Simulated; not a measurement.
# Sr4H4I4, r2SCAN: a self-consistent calculation at fixed positions

Program: an electronic-structure code (development build), plane waves with its own PAW datasets. The cell is strained, with displaced atoms. It was generated, and needn't be a real material.

## Input

Lengths are in Å, energies in eV and positions fractional. Keys for the starting density, mixing and convergence are left out.

```yaml
crystal:
  lattice:
    - [8.671098, -0.067719, -0.07979]
    - [-0.033859, 4.414492, 0.009673]
    - [-0.077125, 0.018699, 8.469124]
  atoms:
    - { symbol: Sr, position: [0.992098, 0.46281, 0.198355] }
    - { symbol: Sr, position: [0.471157, 0.549852, 0.211258] }
    - { symbol: Sr, position: [0.262358, 0.974643, 0.793671] }
    - { symbol: Sr, position: [0.766961, 0.988733, 0.784056] }
    - { symbol: H, position: [0.019434, 0.992241, 0.028902] }
    - { symbol: H, position: [0.476342, 0.978476, 0.98702] }
    - { symbol: H, position: [0.234866, 0.490163, 0.001395] }
    - { symbol: H, position: [0.732854, 0.450557, 0.008205] }
    - { symbol: I, position: [0.013478, 0.521918, 0.70119] }
    - { symbol: I, position: [0.492382, 0.567865, 0.692322] }
    - { symbol: I, position: [0.246017, 0.005207, 0.289703] }
    - { symbol: I, position: [0.747366, 0.970171, 0.299706] }
kpoints:
  mp_grid: { grid: [2, 4, 2], shift: [0.5, 0.0, 0.0] }
magnetization:
  spin_polarized: false
scf:
  occupations: { method: fermi_dirac }
  lower_state_search: "off"
hamiltonian:
  pseudopotentials: { kind: paw }
  xc: r2scan
basis:
  ecutwfc: 500
```

## Result

- Free energy: -44408.8962 eV per cell, -3700.7414 eV per atom (its zero depends on the PAW datasets)
- Energy extrapolated to zero smearing: -44408.8962 eV per cell
- Valence electrons: 112
- k-points at the start of the run: 8
- Spin: not polarised

Electrons near each atom are the smooth valence density's integral over a sphere (radii in Å: Sr 1.40, H 0.66, I 1.40). The spheres may overlap, only waves up to 11 Å⁻¹ are summed, and the values aren't ionic charges.

| Atom | Electrons |
|---|---|
| Sr 1 | 8.00 |
| Sr 2 | 8.02 |
| Sr 3 | 8.06 |
| Sr 4 | 7.97 |
| H 5 | 0.61 |
| H 6 | 0.62 |
| H 7 | 0.61 |
| H 8 | 0.60 |
| I 9 | 15.23 |
| I 10 | 15.24 |
| I 11 | 15.26 |
| I 12 | 15.20 |

Long-wave Fourier components of the smooth valence density, as its integral over the cell times exp(-iG·r), in electrons:

| h k l | d, Å | Re | Im |
|---|---|---|---|
| 1 0 0 | 8.669 | 0.45 | -3.57 |
| 0 0 1 | 8.468 | -5.69 | -0.54 |
| 1 0 -1 | 6.114 | 0.81 | -1.35 |
| 1 0 1 | 6.003 | 1.99 | -1.12 |
| 0 1 0 | 4.414 | 1.51 | 11.2 |
| 2 0 0 | 4.335 | -0.47 | 2.99 |
| 0 0 2 | 4.234 | -59.6 | -3.38 |
| 1 -1 0 | 3.958 | 0.23 | 8.72 |
| 0 1 1 | 3.921 | -4.95 | -26.0 |
| 1 1 0 | 3.909 | -2.01 | -4.89 |
| 0 1 -1 | 3.908 | 6.02 | 20.3 |
| 2 0 -1 | 3.887 | -1.13 | -22.8 |
| 1 0 -2 | 3.832 | 1.16 | 2.48 |
| 2 0 1 | 3.830 | -0.49 | 25.4 |

This state isn't known to be the ground state.
